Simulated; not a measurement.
# Tm2SeO2, r2SCAN: a self-consistent calculation at fixed positions

Program: an electronic-structure code (development build), plane waves with its own PAW datasets. The cell is a known structure type with other elements put in, then strained and with its atoms displaced. It was generated, and needn't be a real material.

## Input

Lengths are in Å, energies in eV and positions fractional. Keys for the starting density, mixing and convergence are left out.

```yaml
crystal:
  lattice:
    - [3.833747, 0.029407, -0.000298]
    - [-1.891407, 3.306037, 0.013081]
    - [-0.000521, 0.026054, 6.659769]
  atoms:
    - { symbol: Tm, position: [0.378997, 0.715869, 0.290131] }
    - { symbol: Tm, position: [0.655178, 0.253443, 0.70258] }
    - { symbol: Se, position: [0.027595, 0.006695, 0.005957] }
    - { symbol: O, position: [0.376194, 0.689771, 0.632253] }
    - { symbol: O, position: [0.641408, 0.343766, 0.332282] }
kpoints:
  mp_grid: { grid: [5, 5, 3], shift: [0.0, 0.5, 0.0] }
magnetization:
  spin_polarized: false
scf:
  occupations: { method: fermi_dirac }
  lower_state_search: standard
hamiltonian:
  pseudopotentials: { kind: paw }
  xc: r2scan
basis:
  ecutwfc: 500
```

## Result

- Free energy: -32467.6009 eV per cell, -6493.5202 eV per atom (its zero depends on the PAW datasets)
- Energy extrapolated to zero smearing: -32467.2992 eV per cell
- Valence electrons: 74
- k-points at the start of the run: 38
- Spin: not polarised

Electrons near each atom are the smooth valence density's integral over a sphere (radii in Å: Tm 1.40, Se 1.40, O 0.95). The spheres may overlap, only waves up to 11 Å⁻¹ are summed, and the values aren't ionic charges.

| Atom | Electrons |
|---|---|
| Tm 1 | 21.08 |
| Tm 2 | 21.11 |
| Se 3 | 15.16 |
| O 4 | 5.79 |
| O 5 | 5.74 |

Long-wave Fourier components of the smooth valence density, as the integral over the cell of the density times exp(-iG·r), in electrons:

| h k l | d, Å | Re | Im |
|---|---|---|---|
| 0 0 1 | 6.660 | -3.25 | -1.57 |
| 1 0 0 | 3.342 | -16.5 | 0.66 |
| 0 0 2 | 3.330 | -19.6 | -2.82 |
| 0 1 0 | 3.320 | 3.21 | -0.37 |
| 1 -1 0 | 3.298 | -13.9 | 2.85 |
| 1 0 1 | 2.992 | 2.32 | -0.31 |
| 1 0 -1 | 2.983 | 37.3 | -4.88 |
| 0 1 1 | 2.981 | 37.6 | 2.78 |
| 0 1 -1 | 2.962 | -9.05 | -4.10 |
| 1 -1 -1 | 2.960 | 3.76 | 2.12 |
| 1 -1 1 | 2.951 | 32.9 | -7.58 |
| 1 0 2 | 2.363 | 30.6 | -4.43 |
| 0 1 2 | 2.360 | 5.28 | -1.78 |
| 1 0 -2 | 2.354 | 19.5 | -3.39 |

This state isn't known to be the ground state. Spin polarisation was switched off, and a magnetic state may lie much lower.
